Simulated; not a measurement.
# Sb2Eu2Mn2F2, PBE: a self-consistent calculation at fixed positions

Program: an electronic-structure code (development build), plane waves with its own PAW datasets. The cell is strained, with displaced atoms. It was generated, and needn't be a real material.

## Input

Lengths are in Å, energies in eV and positions fractional. Keys for the starting density, mixing and convergence are left out.

```yaml
crystal:
  lattice:
    - [4.27012, 0.001054, -0.01226]
    - [0.001054, 4.270269, -0.002196]
    - [-0.026827, -0.004806, 9.314337]
  atoms:
    - { symbol: Sb, position: [0.964146, 0.532088, 0.28738] }
    - { symbol: Sb, position: [0.487548, 0.034121, 0.689047] }
    - { symbol: Eu, position: [0.526835, 0.063639, 0.12567], spin: 7.0 }
    - { symbol: Eu, position: [0.011406, 0.549646, 0.830809], spin: 7.0 }
    - { symbol: Mn, position: [0.963353, 0.947102, 0.511912], spin: 4.5 }
    - { symbol: Mn, position: [0.511457, 0.477743, 0.54901], spin: 4.5 }
    - { symbol: F, position: [0.466422, 0.477, 0.011162] }
    - { symbol: F, position: [0.03293, 0.032757, 0.020051] }
kpoints:
  mp_grid: { grid: [4, 4, 2], shift: [0.0, 0.5, 0.0] }
magnetization:
  spin_polarized: true
scf:
  occupations: { method: fermi_dirac }
hamiltonian:
  pseudopotentials: { kind: paw }
  xc: pbe
basis:
  ecutwfc: 420
```

## Result

- Free energy: -39921.7974 eV per cell, -4990.2247 eV per atom (its zero depends on the PAW datasets)
- Energy extrapolated to zero smearing: -39921.6863 eV per cell
- Valence electrons: 108
- k-points at the start of the run: 16
- Spin: collinear
- Total spin moment of the cell: about 13.7 μB

Electrons near each atom are the smooth valence density's integral over a sphere (radii in Å: Sb 1.40, Eu 1.40, Mn 1.40, F 0.96). The spheres may overlap, only waves up to 11 Å⁻¹ are summed, and the values aren't ionic charges. The spin moments are the program's own, from other spheres that don't overlap.

| Atom | Electrons | Spin moment, μB |
|---|---|---|
| Sb 1 | 13.15 | -0.05 |
| Sb 2 | 13.51 | -0.01 |
| Eu 3 | 14.91 | 6.25 |
| Eu 4 | 14.77 | 6.64 |
| Mn 5 | 14.08 | 3.67 |
| Mn 6 | 14.31 | -3.30 |
| F 7 | 6.75 | -0.01 |
| F 8 | 6.72 | -0.01 |

Long-wave Fourier components of the smooth valence density, as its integral over the cell times exp(-iG·r), in electrons:

| h k l | d, Å | Re | Im |
|---|---|---|---|
| 0 0 1 | 9.314 | -4.19 | 5.98 |
| 0 0 2 | 4.657 | 9.14 | -16.5 |
| 0 1 0 | 4.270 | -1.07 | -1.06 |
| 1 0 0 | 4.270 | -0.40 | 3.94 |
| 1 0 -1 | 3.890 | -5.73 | -0.62 |
| 0 1 -1 | 3.883 | 2.91 | -4.96 |
| 0 1 1 | 3.880 | -1.51 | -6.07 |
| 1 0 1 | 3.873 | 3.40 | -10.0 |
| 1 0 -2 | 3.156 | -6.44 | -33.3 |
| 0 1 -2 | 3.149 | 17.3 | 22.3 |
| 0 1 2 | 3.146 | -1.84 | -25.4 |
| 1 0 2 | 3.138 | -3.84 | 32.7 |
| 0 0 3 | 3.105 | -8.86 | 3.31 |
| 1 1 0 | 3.020 | -5.78 | 15.9 |

This state isn't known to be the ground state.
